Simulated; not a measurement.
# N2Sm4S3, r2SCAN: a self-consistent calculation at fixed positions

Program: an electronic-structure code (development build), plane waves with its own PAW datasets. The cell is strained, with displaced atoms. It was generated, and needn't be a real material.

## Input

Lengths are in Å, energies in eV and positions fractional. Keys for the starting density, mixing and convergence are left out.

```yaml
crystal:
  lattice:
    - [0.095102, 4.010583, -0.021754]
    - [6.567604, -1.845233, 0.017408]
    - [0.201499, 2.052549, -7.680297]
  atoms:
    - { symbol: "N", position: [0.291121, 0.920763, 0.363153] }
    - { symbol: "N", position: [0.740803, 0.064271, 0.652381] }
    - { symbol: Sm, position: [0.281222, 0.725673, 0.136728] }
    - { symbol: Sm, position: [0.69658, 0.269169, 0.85714] }
    - { symbol: S, position: [0.379095, 0.564017, 0.780341] }
    - { symbol: S, position: [0.620641, 0.445621, 0.222374] }
    - { symbol: S, position: [0.986738, 0.004257, 0.999296] }
    - { symbol: Sm, position: [0.092514, 0.862326, 0.657781] }
    - { symbol: Sm, position: [0.879593, 0.13105, 0.3438] }
kpoints:
  mp_grid: { grid: [5, 3, 3], shift: [0.0, 0.0, 0.0] }
magnetization:
  spin_polarized: false
scf:
  occupations: { method: gaussian, width: 0.2974 }
  lower_state_search: standard
hamiltonian:
  pseudopotentials: { kind: paw }
  xc: r2scan
basis:
  ecutwfc: 500
```

## Result

- Free energy: -36517.6041 eV per cell, -4057.5116 eV per atom (its zero depends on the PAW datasets)
- Energy extrapolated to zero smearing: -36517.1878 eV per cell
- Valence electrons: 92
- k-points at the start of the run: 23
- Spin: not polarised

Electrons near each atom are the smooth valence density's integral over a sphere (radii in Å: N 1.02, Sm 1.40, S 1.32). The spheres may overlap, only waves up to 11 Å⁻¹ are summed, and the values aren't ionic charges.

| Atom | Electrons |
|---|---|
| N 1 | 4.85 |
| N 2 | 4.90 |
| Sm 3 | 13.74 |
| Sm 4 | 13.81 |
| S 5 | 5.39 |
| S 6 | 5.38 |
| S 7 | 5.49 |
| Sm 8 | 13.77 |
| Sm 9 | 13.67 |

Long-wave Fourier components of the smooth valence density, as its integral over the cell times exp(-iG·r), in electrons:

| h k l | d, Å | Re | Im |
|---|---|---|---|
| 0 0 1 | 7.669 | 3.81 | 0.72 |
| 0 1 0 | 6.608 | 18.5 | 0.90 |
| 0 1 1 | 5.053 | -9.96 | 0.27 |
| 0 1 -1 | 4.961 | -16.4 | -0.77 |
| 0 0 2 | 3.835 | -17.5 | 0.31 |
| 1 0 1 | 3.782 | -15.0 | -0.38 |
| 1 0 0 | 3.753 | 7.73 | 1.47 |
| 1 -1 1 | 3.679 | 5.76 | 1.34 |
| 1 -1 0 | 3.670 | -15.6 | 0.25 |
| 0 1 2 | 3.344 | 30.0 | 1.11 |
| 0 2 0 | 3.304 | -7.83 | -0.71 |
| 0 1 -2 | 3.290 | -24.7 | -0.10 |
| 1 0 2 | 3.119 | -16.5 | -4.26 |
| 1 0 -1 | 3.070 | -1.88 | -1.17 |

This state isn't known to be the ground state.
